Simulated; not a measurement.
# Nd2Li2Sb2, a composed functional: a self-consistent calculation at fixed positions

Program: an electronic-structure code (development build), plane waves with its own PAW datasets. The cell is a known structure type with other elements put in, at an estimated volume. It was generated, and needn't be a real material.

## Input

Lengths are in Å, energies in eV and positions fractional. Keys for the starting density, mixing and convergence are left out.

```yaml
crystal:
  lattice:
    - [4.65176406, 0.0, 0.0]
    - [-2.32588252, 4.02854611, 0.0]
    - [0.0, 0.0, 7.54651905]
  atoms:
    - { symbol: Nd, position: [0.3333, 0.6667, 0.0], spin: 3.0 }
    - { symbol: Nd, position: [0.6666, 0.3333, 0.5], spin: -3.0 }
    - { symbol: Li, position: [0.0, 0.0, 0.159], spin: 0.0 }
    - { symbol: Li, position: [0.0, 0.0, 0.659], spin: 0.0 }
    - { symbol: Sb, position: [0.3333, 0.6667, 0.391], spin: 0.0 }
    - { symbol: Sb, position: [0.6666, 0.3333, 0.891], spin: 0.0 }
kpoints:
  mp_grid: { grid: [3, 3, 1], shift: [0, 0, 0] }
magnetization:
  spin_polarized: true
scf:
  occupations: { method: fermi_dirac }
hamiltonian:
  pseudopotentials: { kind: paw }
  xc: { preset: r2scan0, exx: 0.065 }
basis:
  ecutwfc: 500
```

## Result

The hybrid ran on the mesh above. Its free energy and density were then corrected to a 5×5×3 mesh, by adding the change that an r2SCAN run showed between the two meshes.

- Free energy: -28100.3769 eV per cell, -4683.3961 eV per atom (its zero depends on the PAW datasets)
- Valence electrons: 64
- k-points at the start of the run: 5
- Spin: collinear
- Total spin moment of the cell: about 0.0 μB

Electrons near each atom are the smooth valence density's integral over a sphere (radii in Å: Nd 1.40, Li 1.40, Sb 1.40). The spheres may overlap, only waves up to 11 Å⁻¹ are summed, and the values aren't ionic charges. The spin moments are the program's own, from other spheres that don't overlap.

| Atom | Electrons | Spin moment, μB |
|---|---|---|
| Nd 1 | 11.80 | 3.14 |
| Nd 2 | 11.80 | -3.14 |
| Li 3 | 2.60 | 0.07 |
| Li 4 | 2.60 | -0.07 |
| Sb 5 | 13.48 | 0.04 |
| Sb 6 | 13.48 | -0.04 |

Long-wave Fourier components of the smooth valence density, as its integral over the cell times exp(-iG·r), in electrons:

| h k l | d, Å | Re | Im |
|---|---|---|---|
| 1 -1 0 | 4.029 | -15.6 | -0.01 |
| 0 1 0 | 4.029 | -15.6 | 0.00 |
| 1 0 0 | 4.029 | -15.6 | -0.01 |
| 0 0 2 | 3.773 | 19.4 | 17.0 |
| 1 -1 1 | 3.554 | 11.2 | 0.05 |
| 1 -1 -1 | 3.554 | -11.2 | 0.04 |
| 0 1 1 | 3.554 | 11.2 | 0.05 |
| 0 1 -1 | 3.554 | -11.2 | 0.05 |
| 1 0 1 | 3.554 | -11.2 | -0.05 |
| 1 0 -1 | 3.554 | 11.2 | -0.04 |
| 1 -1 2 | 2.754 | -8.92 | -11.2 |
| 1 -1 -2 | 2.754 | -8.93 | 11.2 |
| 0 1 2 | 2.754 | -8.92 | -11.2 |
| 0 1 -2 | 2.754 | -8.92 | 11.2 |

This state isn't known to be the ground state. A hybrid can settle in a wrong state on a partly filled d or f shell, so these values are doubtful.
